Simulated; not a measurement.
# F12Cd2Pd2, PBE: a self-consistent calculation at fixed positions

Program: an electronic-structure code (development build), plane waves with its own PAW datasets. The cell is a known structure type with other elements put in, then strained and with its atoms displaced. It was generated, and needn't be a real material.

## Input

Lengths are in Å, energies in eV and positions fractional. Keys for the starting density, mixing and convergence are left out.

```yaml
crystal:
  lattice:
    - [2.464015, 4.486289, -0.004387]
    - [-5.207921, 0.041915, 0.010788]
    - [-2.359615, -1.298373, 9.918979]
  atoms:
    - { symbol: F, position: [0.366037, 0.948829, 0.129163] }
    - { symbol: F, position: [0.652632, 0.068187, 0.862904] }
    - { symbol: F, position: [0.031181, 0.484403, 0.369513] }
    - { symbol: F, position: [0.978689, 0.526098, 0.636378] }
    - { symbol: Cd, position: [0.499752, 0.484132, 0.501242] }
    - { symbol: F, position: [0.718435, 0.847515, 0.367451] }
    - { symbol: F, position: [0.253721, 0.1139, 0.63779] }
    - { symbol: Cd, position: [0.996037, 0.990884, 0.998587] }
    - { symbol: F, position: [0.423475, 0.189821, 0.368141] }
    - { symbol: F, position: [0.587819, 0.829749, 0.633798] }
    - { symbol: F, position: [0.969707, 0.28372, 0.132461] }
    - { symbol: F, position: [0.021747, 0.738982, 0.866999] }
    - { symbol: F, position: [0.684825, 0.565211, 0.145781] }
    - { symbol: F, position: [0.394676, 0.480798, 0.868964] }
    - { symbol: Pd, position: [0.691879, 0.216197, 0.242203] }
    - { symbol: Pd, position: [0.295305, 0.77966, 0.739438] }
kpoints:
  mp_grid: { grid: [4, 4, 2], shift: [0.5, 0.5, 0.0] }
magnetization:
  spin_polarized: false
scf:
  occupations: { method: fermi_dirac }
  lower_state_search: "off"
hamiltonian:
  pseudopotentials: { kind: paw }
  xc: pbe
basis:
  ecutwfc: 420
```

## Result

- Free energy: -40146.6438 eV per cell, -2509.1652 eV per atom (its zero depends on the PAW datasets)
- Energy extrapolated to zero smearing: -40146.6431 eV per cell
- Valence electrons: 160
- k-points at the start of the run: 16
- Spin: not polarised

Electrons near each atom are the smooth valence density's integral over a sphere (radii in Å: F 0.96, Cd 1.40, Pd 1.40). The spheres may overlap, only waves up to 11 Å⁻¹ are summed, and the values aren't ionic charges.

| Atom | Electrons |
|---|---|
| F 1 | 6.68 |
| F 2 | 6.64 |
| F 3 | 6.60 |
| F 4 | 6.70 |
| Cd 5 | 18.64 |
| F 6 | 6.67 |
| F 7 | 6.71 |
| Cd 8 | 18.55 |
| F 9 | 6.66 |
| F 10 | 6.65 |
| F 11 | 6.69 |
| F 12 | 6.65 |
| F 13 | 6.67 |
| F 14 | 6.62 |
| Pd 15 | 17.74 |
| Pd 16 | 17.85 |

Long-wave Fourier components of the smooth valence density, as its integral over the cell times exp(-iG·r), in electrons:

| h k l | d, Å | Re | Im |
|---|---|---|---|
| 0 0 1 | 9.914 | -0.50 | 0.51 |
| 0 0 2 | 4.957 | -4.79 | -2.87 |
| 0 1 0 | 4.536 | 4.82 | 1.77 |
| 1 0 0 | 4.467 | -11.8 | 2.60 |
| 0 1 1 | 4.373 | -3.19 | 2.61 |
| 1 -1 -1 | 4.367 | 3.42 | -0.47 |
| 1 0 -1 | 4.289 | -0.94 | 2.26 |
| 1 -1 0 | 4.276 | -3.02 | -4.44 |
| 0 1 -1 | 3.914 | 60.5 | -0.76 |
| 1 0 1 | 3.886 | 58.5 | 3.86 |
| 1 -1 -2 | 3.765 | 57.9 | -6.05 |
| 0 1 2 | 3.620 | -4.77 | -2.92 |
| 1 -1 1 | 3.597 | -5.35 | 0.81 |
| 1 0 -2 | 3.559 | 11.2 | 0.83 |

This state isn't known to be the ground state.
